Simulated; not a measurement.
# SnHfPdZrZnCu2, PBE: a self-consistent calculation at fixed positions

Program: an electronic-structure code (development build), plane waves with its own PAW datasets. The cell is a stack of two films. It was generated, and needn't be a real material.

## Input

Lengths are in Å, energies in eV and positions fractional. Keys for the starting density, mixing and convergence are left out.

```yaml
crystal:
  lattice:
    - [4.391627, 0.05439, 0.011784]
    - [2.242917, 3.782693, 0.021889]
    - [0.020761, 0.032543, 7.762816]
  atoms:
    - { symbol: Sn, position: [0.053557, 0.114399, 0.353634] }
    - { symbol: Hf, position: [0.421646, 0.443544, 0.110734] }
    - { symbol: Pd, position: [0.761062, 0.772144, 0.243116] }
    - { symbol: Zr, position: [0.046933, 0.14188, 0.729157] }
    - { symbol: Zn, position: [0.719185, 0.798095, 0.930628] }
    - { symbol: Cu, position: [0.370864, 0.481303, 0.808482] }
    - { symbol: Cu, position: [0.71494, 0.817129, 0.594016] }
kpoints:
  mp_grid: { grid: [5, 5, 3], shift: [0.0, 0.5, 0.0] }
magnetization:
  spin_polarized: false
scf:
  occupations: { method: fermi_dirac }
  lower_state_search: "off"
hamiltonian:
  pseudopotentials: { kind: paw }
  xc: pbe
basis:
  ecutwfc: 420
```

## Result

- Free energy: -49472.1057 eV per cell, -7067.4437 eV per atom (its zero depends on the PAW datasets)
- Energy extrapolated to zero smearing: -49472.0298 eV per cell
- Valence electrons: 120
- k-points at the start of the run: 38
- Spin: not polarised

Electrons near each atom are the smooth valence density's integral over a sphere (radii in Å: Sn 1.40, Hf 1.40, Pd 1.40, Zr 1.40, Zn 1.40, Cu 1.40). The spheres may overlap, only waves up to 11 Å⁻¹ are summed, and the values aren't ionic charges.

| Atom | Electrons |
|---|---|
| Sn 1 | 12.47 |
| Hf 2 | 24.03 |
| Pd 3 | 17.67 |
| Zr 4 | 10.11 |
| Zn 5 | 11.61 |
| Cu 6 | 18.97 |
| Cu 7 | 18.49 |

Long-wave Fourier components of the smooth valence density, as its integral over the cell times exp(-iG·r), in electrons:

| h k l | d, Å | Re | Im |
|---|---|---|---|
| 0 0 1 | 7.763 | 11.9 | -0.03 |
| 0 0 2 | 3.881 | -19.7 | -10.1 |
| 1 1 0 | 3.832 | -8.06 | 19.3 |
| 0 1 0 | 3.755 | -11.2 | 16.1 |
| 1 0 0 | 3.750 | -16.5 | 12.0 |
| 1 1 1 | 3.448 | 11.6 | 19.3 |
| 1 1 -1 | 3.424 | 15.6 | 19.4 |
| 0 1 1 | 3.391 | -27.1 | -5.91 |
| 1 0 1 | 3.377 | -16.2 | -15.7 |
| 1 0 -1 | 3.376 | -26.0 | -9.29 |
| 0 1 -1 | 3.369 | -25.3 | -3.25 |
| 1 1 2 | 2.739 | 4.75 | 5.31 |
| 1 1 -2 | 2.715 | -18.4 | -5.77 |
| 0 1 2 | 2.710 | 11.1 | 11.1 |

This state isn't known to be the ground state.
